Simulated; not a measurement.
# Ca7F2Hf3, revPBE: a self-consistent calculation at fixed positions

Program: an electronic-structure code (development build), plane waves with its own PAW datasets. The cell is a known structure type with other elements put in, then strained and with its atoms displaced. It was generated, and needn't be a real material.

## Input

Lengths are in Å, energies in eV and positions fractional. Keys for the starting density, mixing and convergence are left out.

```yaml
crystal:
  lattice:
    - [4.864332, -0.011588, -0.018143]
    - [2.461445, -12.233111, -0.018598]
    - [0.018069, -0.003755, -4.837367]
  atoms:
    - { symbol: Ca, position: [0.01801, 0.995252, 0.015861] }
    - { symbol: F, position: [0.111512, 0.804271, 0.005939] }
    - { symbol: F, position: [0.90256, 0.19846, 0.990617] }
    - { symbol: Ca, position: [0.409099, 0.202484, 0.02749] }
    - { symbol: Ca, position: [0.597819, 0.806534, 0.993067] }
    - { symbol: Ca, position: [0.206428, 0.597065, 0.002321] }
    - { symbol: Ca, position: [0.81225, 0.39688, 0.986233] }
    - { symbol: Hf, position: [0.310435, 0.417378, 0.526947] }
    - { symbol: Hf, position: [0.707664, 0.591162, 0.500444] }
    - { symbol: Hf, position: [0.492129, 0.998379, 0.492462] }
    - { symbol: Ca, position: [0.10664, 0.801887, 0.509601] }
    - { symbol: Ca, position: [0.882121, 0.20441, 0.500759] }
kpoints:
  mp_grid: { grid: [4, 2, 4], shift: [0.0, 0.5, 0.5] }
magnetization:
  spin_polarized: false
scf:
  occupations: { method: methfessel_paxton, width: 0.0798 }
  lower_state_search: "off"
hamiltonian:
  pseudopotentials: { kind: paw }
  xc: revpbe
basis:
  ecutwfc: 420
```

## Result

- Free energy: -61548.9239 eV per cell, -5129.0770 eV per atom (its zero depends on the PAW datasets)
- Energy extrapolated to zero smearing: -61548.9216 eV per cell
- Valence electrons: 162
- k-points at the start of the run: 16
- Spin: not polarised

Electrons near each atom are the smooth valence density's integral over a sphere (radii in Å: Ca 1.40, F 0.96, Hf 1.40). The spheres may overlap, only waves up to 11 Å⁻¹ are summed, and the values aren't ionic charges.

| Atom | Electrons |
|---|---|
| Ca 1 | 8.60 |
| F 2 | 6.75 |
| F 3 | 6.74 |
| Ca 4 | 8.55 |
| Ca 5 | 8.57 |
| Ca 6 | 8.56 |
| Ca 7 | 8.57 |
| Hf 8 | 23.83 |
| Hf 9 | 23.81 |
| Hf 10 | 23.81 |
| Ca 11 | 8.57 |
| Ca 12 | 8.55 |

Long-wave Fourier components of the smooth valence density, as its integral over the cell times exp(-iG·r), in electrons:

| h k l | d, Å | Re | Im |
|---|---|---|---|
| 0 1 0 | 12.227 | -7.46 | 1.08 |
| 0 2 0 | 6.114 | 21.1 | 1.53 |
| 0 0 1 | 4.837 | -30.0 | 2.17 |
| 1 1 0 | 4.775 | -8.07 | -1.05 |
| 1 0 0 | 4.766 | -14.2 | -1.21 |
| 0 1 1 | 4.500 | 15.4 | -6.75 |
| 0 1 -1 | 4.496 | 13.6 | 4.14 |
| 1 2 0 | 4.186 | 1.74 | -4.95 |
| 1 -1 0 | 4.168 | 0.76 | -2.02 |
| 0 3 0 | 4.076 | 1.65 | 3.17 |
| 0 2 1 | 3.796 | -40.0 | 2.23 |
| 0 2 -1 | 3.791 | -31.7 | 1.23 |
| 1 3 0 | 3.457 | -47.3 | 3.09 |
| 1 -2 0 | 3.441 | -48.6 | -2.84 |

This state isn't known to be the ground state.
